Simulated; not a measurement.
# Na4Cl4, PBE: a self-consistent calculation at fixed positions

Program: an electronic-structure code (development build), plane waves with its own PAW datasets. The cell is strained, with displaced atoms. It was generated, and needn't be a real material.

## Input

Lengths are in Å, energies in eV and positions fractional. Keys for the starting density, mixing and convergence are left out.

```yaml
crystal:
  lattice:
    - [-2.894644, 0.003726, 2.869057]
    - [2.855408, -5.760424, 2.822369]
    - [2.861376, 5.773844, 2.84324]
  atoms:
    - { symbol: Na, position: [0.023671, 0.027796, 0.009275] }
    - { symbol: Na, position: [0.987563, 0.494109, 0.489416] }
    - { symbol: Na, position: [0.521583, 0.003993, 0.492691] }
    - { symbol: Na, position: [0.466777, 0.488665, 0.994752] }
    - { symbol: Cl, position: [0.977407, 0.253445, 0.756792] }
    - { symbol: Cl, position: [0.972687, 0.739838, 0.221201] }
    - { symbol: Cl, position: [0.532519, 0.248653, 0.239757] }
    - { symbol: Cl, position: [0.530278, 0.741655, 0.771322] }
kpoints:
  mp_grid: { grid: [5, 3, 3], shift: [0.0, 0.5, 0.0] }
magnetization:
  spin_polarized: false
scf:
  occupations: { method: fermi_dirac }
  lower_state_search: "off"
hamiltonian:
  pseudopotentials: { kind: paw }
  xc: pbe
basis:
  ecutwfc: 420
```

## Result

- Free energy: -10277.9774 eV per cell, -1284.7472 eV per atom (its zero depends on the PAW datasets)
- Energy extrapolated to zero smearing: -10277.9774 eV per cell
- Valence electrons: 64
- k-points at the start of the run: 23
- Spin: not polarised

Electrons near each atom are the smooth valence density's integral over a sphere (radii in Å: Na 1.40, Cl 1.28). The spheres may overlap, only waves up to 11 Å⁻¹ are summed, and the values aren't ionic charges.

| Atom | Electrons |
|---|---|
| Na 1 | 8.25 |
| Na 2 | 8.20 |
| Na 3 | 8.19 |
| Na 4 | 8.27 |
| Cl 5 | 6.24 |
| Cl 6 | 6.23 |
| Cl 7 | 6.25 |
| Cl 8 | 6.22 |

Long-wave Fourier components of the smooth valence density, as its integral over the cell times exp(-iG·r), in electrons:

| h k l | d, Å | Re | Im |
|---|---|---|---|
| 0 0 1 | 6.611 | 2.67 | -1.04 |
| 0 1 0 | 6.590 | -0.92 | -2.45 |
| 0 1 -1 | 5.767 | -0.10 | 0.46 |
| 1 0 0 | 4.075 | 0.19 | 2.48 |
| 0 1 1 | 4.024 | -0.32 | -0.94 |
| 1 -1 0 | 3.479 | -0.11 | 1.57 |
| 1 0 -1 | 3.479 | -0.12 | -3.01 |
| 0 1 -2 | 3.474 | 0.30 | -0.23 |
| 0 2 -1 | 3.465 | -1.73 | -0.74 |
| 1 0 1 | 3.459 | 0.38 | -4.35 |
| 1 1 0 | 3.453 | -0.71 | -0.10 |
| 1 -1 1 | 3.331 | 11.7 | 1.72 |
| 1 1 -1 | 3.325 | 10.9 | -1.03 |
| 0 0 2 | 3.305 | 11.7 | 0.67 |

This state isn't known to be the ground state.
